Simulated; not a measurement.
# S4SnZnCu2, PBE +U with spin-orbit coupling: a self-consistent calculation at fixed positions

Program: an electronic-structure code (development build), plane waves with its own PAW datasets. The cell is a known structure type with other elements put in, then strained and with its atoms displaced. It was generated, and needn't be a real material.

## Input

Lengths are in Å, energies in eV and positions fractional. Keys for the starting density, mixing and convergence are left out.

```yaml
crystal:
  lattice:
    - [0.010224, 5.424842, -0.033354]
    - [5.499751, 0.010224, -0.094085]
    - [2.846947, 2.750134, -5.520878]
  atoms:
    - { symbol: S, position: [0.406158, 0.419465, 0.696862] }
    - { symbol: S, position: [0.597083, 0.149145, 0.263662] }
    - { symbol: S, position: [0.860304, 0.862266, 0.730063] }
    - { symbol: S, position: [0.142834, 0.616148, 0.260597] }
    - { symbol: Sn, position: [0.465817, 0.517389, 0.004275] }
    - { symbol: Zn, position: [0.989454, 0.018438, 0.987639] }
    - { symbol: Cu, position: [0.750405, 0.245624, 0.522741], spin: 1, spin_axis: [0.41908, 0.40483, -0.8127] }
    - { symbol: Cu, position: [0.258103, 0.747626, 0.507935], spin: 1, spin_axis: [0.41908, 0.40483, -0.8127] }
kpoints:
  mp_grid: { grid: [4, 4, 4], shift: [0.0, 0.5, 0.0] }
magnetization:
  noncollinear: true
  spin_orbit: true
scf:
  occupations: { method: fermi_dirac, width: 0.0481 }
hamiltonian:
  pseudopotentials: { kind: paw_fr }
  xc: pbe
  hubbard:
    projectors: all-electron-ortho-atomic
    sites: [{ species: Cu, l: d, u_eff: 2.16 }]
basis:
  ecutwfc: 420
```

## Result

- Free energy: -26206.7106 eV per cell, -3275.8388 eV per atom (its zero depends on the PAW datasets)
- Energy extrapolated to zero smearing: -26206.7106 eV per cell
- Valence electrons: 88
- k-points at the start of the run: 64
- Spin: spinor wavefunctions, with every site's spin moment under 0.01 μB

Electrons near each atom are the smooth valence density's integral over a sphere (radii in Å: S 1.32, Sn 1.40, Zn 1.40, Cu 1.40). The spheres may overlap, only waves up to 11 Å⁻¹ are summed, and the values aren't ionic charges.

| Atom | Electrons |
|---|---|
| S 1 | 5.53 |
| S 2 | 5.42 |
| S 3 | 5.52 |
| S 4 | 5.56 |
| Sn 5 | 12.65 |
| Zn 6 | 10.99 |
| Cu 7 | 18.79 |
| Cu 8 | 18.93 |

Eigenvalues of the Hubbard occupation matrices (spin and orbital together):

- Cu 7 3d: 0.97 0.97 0.98 0.98 0.98 0.98 0.99 0.99 0.99 0.99
- Cu 8 3d: 0.97 0.97 0.98 0.98 0.98 0.98 0.99 0.99 0.99 0.99

Long-wave Fourier components of the smooth valence density, as its integral over the cell times exp(-iG·r), in electrons:

| h k l | d, Å | Re | Im |
|---|---|---|---|
| 0 0 1 | 5.455 | -15.5 | 3.58 |
| 0 1 1 | 4.978 | -0.34 | 1.26 |
| 1 0 1 | 4.881 | -2.39 | 0.12 |
| 0 1 0 | 4.844 | -2.18 | 0.60 |
| 1 0 0 | 4.834 | -3.03 | -1.58 |
| 1 1 1 | 3.868 | -12.7 | 3.04 |
| 1 -1 0 | 3.855 | -13.4 | 6.11 |
| 1 1 2 | 3.204 | 47.3 | -15.9 |
| 1 -1 -1 | 3.171 | 46.1 | -5.99 |
| 1 -1 1 | 3.126 | 44.1 | 11.2 |
| 1 1 0 | 3.108 | 47.3 | 11.1 |
| 0 1 2 | 3.081 | -1.68 | 2.56 |
| 1 0 2 | 3.037 | 2.36 | 0.67 |
| 1 0 -1 | 3.004 | 4.42 | -1.79 |

This state isn't known to be the ground state.
